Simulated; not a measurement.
# NBiCa3, a composed functional: a self-consistent calculation at fixed positions

Program: an electronic-structure code (development build), plane waves with its own PAW datasets. The cell is a known structure type with other elements put in, at an estimated volume, with no exact symmetry. It was generated, and needn't be a real material.

## Input

Lengths are in Å, energies in eV and positions fractional. Keys for the starting density, mixing and convergence are left out.

```yaml
crystal:
  lattice:
    - [4.86914935, -0.00896999, 0.00172756]
    - [-0.00896999, 4.86207553, 0.00577133]
    - [0.00172756, 0.00577133, 4.87369795]
  atoms:
    - { symbol: "N", position: [0.506278, 0.506281, 0.494875] }
    - { symbol: Bi, position: [0.990861, 0.998773, 0.987286] }
    - { symbol: Ca, position: [0.981198, 0.495653, 0.497402] }
    - { symbol: Ca, position: [0.497432, 0.004222, 0.493934] }
    - { symbol: Ca, position: [0.512479, 0.483297, 0.955775] }
kpoints:
  mp_grid: { grid: [4, 4, 4], shift: [0.0, 0.5, 0.0] }
magnetization:
  spin_polarized: false
scf:
  occupations: { method: fermi_dirac }
  lower_state_search: "off"
hamiltonian:
  pseudopotentials: { kind: paw }
  xc:
    exchange: { pbe: { weight: 1.0, kappa: 0.779, mu: 0.2311 } }
    correlation: pbe
basis:
  ecutwfc: 420
```

## Result

- Free energy: -18263.6603 eV per cell, -3652.7321 eV per atom (its zero depends on the PAW datasets)
- Energy extrapolated to zero smearing: -18263.6593 eV per cell
- Valence electrons: 50
- k-points at the start of the run: 32
- Spin: not polarised

Electrons near each atom are the smooth valence density's integral over a sphere (radii in Å: N 1.02, Bi 1.40, Ca 1.40). The spheres may overlap, only waves up to 11 Å⁻¹ are summed, and the values aren't ionic charges.

| Atom | Electrons |
|---|---|
| N 1 | 4.77 |
| Bi 2 | 13.02 |
| Ca 3 | 8.57 |
| Ca 4 | 8.55 |
| Ca 5 | 8.60 |

Long-wave Fourier components of the smooth valence density, as its integral over the cell times exp(-iG·r), in electrons:

| h k l | d, Å | Re | Im |
|---|---|---|---|
| 0 0 1 | 4.874 | -0.98 | 2.47 |
| 1 0 0 | 4.869 | -0.72 | 2.24 |
| 0 1 0 | 4.862 | -0.65 | -0.94 |
| 1 -1 0 | 3.447 | 6.81 | -1.52 |
| 0 1 1 | 3.446 | 7.30 | -1.37 |
| 1 0 1 | 3.446 | 6.97 | -0.52 |
| 1 0 -1 | 3.443 | 7.29 | 0.92 |
| 0 1 -1 | 3.438 | 6.94 | 0.60 |
| 1 1 0 | 3.434 | 6.90 | -0.40 |
| 1 -1 -1 | 2.816 | 19.4 | -2.07 |
| 1 -1 1 | 2.813 | 19.8 | 2.35 |
| 1 1 1 | 2.810 | 19.6 | 3.82 |
| 1 1 -1 | 2.804 | 19.7 | -0.64 |
| 0 0 2 | 2.437 | 21.9 | 4.00 |

This state isn't known to be the ground state.
